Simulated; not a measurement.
# Au4Se7Na4, r2SCAN: a self-consistent calculation at fixed positions

Program: an electronic-structure code (development build), plane waves with its own PAW datasets. The cell is a crystal's, with a point defect. It was generated, and needn't be a real material.

## Input

Lengths are in Å, energies in eV and positions fractional. Keys for the starting density, mixing and convergence are left out.

```yaml
crystal:
  lattice:
    - [7.134323, 0.009741, -0.013952]
    - [0.011668, 8.578145, 0.012029]
    - [-1.815521, 0.006858, 6.633496]
  atoms:
    - { symbol: Au, position: [0.219112, 0.631894, 0.03129] }
    - { symbol: Au, position: [0.798284, 0.125906, 0.473739] }
    - { symbol: Au, position: [0.764505, 0.35771, 0.984043] }
    - { symbol: Au, position: [0.224327, 0.8849, 0.510984] }
    - { symbol: Se, position: [0.418261, 0.819215, 0.264764] }
    - { symbol: Se, position: [0.605854, 0.352713, 0.247879] }
    - { symbol: Se, position: [0.394094, 0.670759, 0.718386] }
    - { symbol: Na, position: [0.264539, 0.360537, 0.475133] }
    - { symbol: Na, position: [0.724744, 0.876078, 0.012399] }
    - { symbol: Na, position: [0.724938, 0.642588, 0.498375] }
    - { symbol: Na, position: [0.288381, 0.129677, 0.991552] }
    - { symbol: Se, position: [0.975482, 0.552406, 0.205839] }
    - { symbol: Se, position: [0.004607, 0.074111, 0.25748] }
    - { symbol: Se, position: [0.007344, 0.425737, 0.766203] }
    - { symbol: Se, position: [0.972545, 0.921281, 0.722213] }
kpoints:
  mp_grid: { grid: [3, 2, 3], shift: [0.5, 0.0, 0.0] }
magnetization:
  spin_polarized: false
scf:
  occupations: { method: fermi_dirac }
  lower_state_search: "off"
hamiltonian:
  pseudopotentials: { kind: paw }
  xc: r2scan
basis:
  ecutwfc: 500
```

## Result

- Free energy: -96961.5273 eV per cell, -6464.1018 eV per atom (its zero depends on the PAW datasets)
- Energy extrapolated to zero smearing: -96961.4322 eV per cell
- Valence electrons: 224
- k-points at the start of the run: 10
- Spin: not polarised

Electrons near each atom are the smooth valence density's integral over a sphere (radii in Å: Au 1.40, Se 1.40, Na 1.40). The spheres may overlap, only waves up to 11 Å⁻¹ are summed, and the values aren't ionic charges.

| Atom | Electrons |
|---|---|
| Au 1 | 17.84 |
| Au 2 | 17.85 |
| Au 3 | 17.87 |
| Au 4 | 17.89 |
| Se 5 | 15.08 |
| Se 6 | 15.08 |
| Se 7 | 14.98 |
| Na 8 | 8.17 |
| Na 9 | 8.19 |
| Na 10 | 8.26 |
| Na 11 | 8.16 |
| Se 12 | 15.04 |
| Se 13 | 15.09 |
| Se 14 | 14.90 |
| Se 15 | 14.98 |

Long-wave Fourier components of the smooth valence density, as the integral over the cell of the density times exp(-iG·r), in electrons:

| h k l | d, Å | Re | Im |
|---|---|---|---|
| 0 1 0 | 8.578 | -7.24 | 11.8 |
| 1 0 0 | 6.878 | 30.1 | -3.72 |
| 0 0 1 | 6.630 | -1.91 | -19.4 |
| 1 0 -1 | 5.570 | -7.69 | -8.09 |
| 1 1 0 | 5.375 | 48.2 | -17.8 |
| 1 -1 0 | 5.357 | -33.6 | 10.4 |
| 0 1 1 | 5.253 | -41.8 | -7.96 |
| 0 1 -1 | 5.239 | -17.7 | -1.26 |
| 1 1 -1 | 4.673 | -12.4 | 10.4 |
| 1 -1 -1 | 4.671 | -5.84 | -15.8 |
| 0 2 0 | 4.289 | 7.79 | 14.1 |
| 1 0 1 | 4.243 | 9.56 | 14.3 |
| 1 1 1 | 3.809 | -20.1 | 2.54 |
| 1 -1 1 | 3.797 | -31.9 | 3.51 |

This state isn't known to be the ground state.
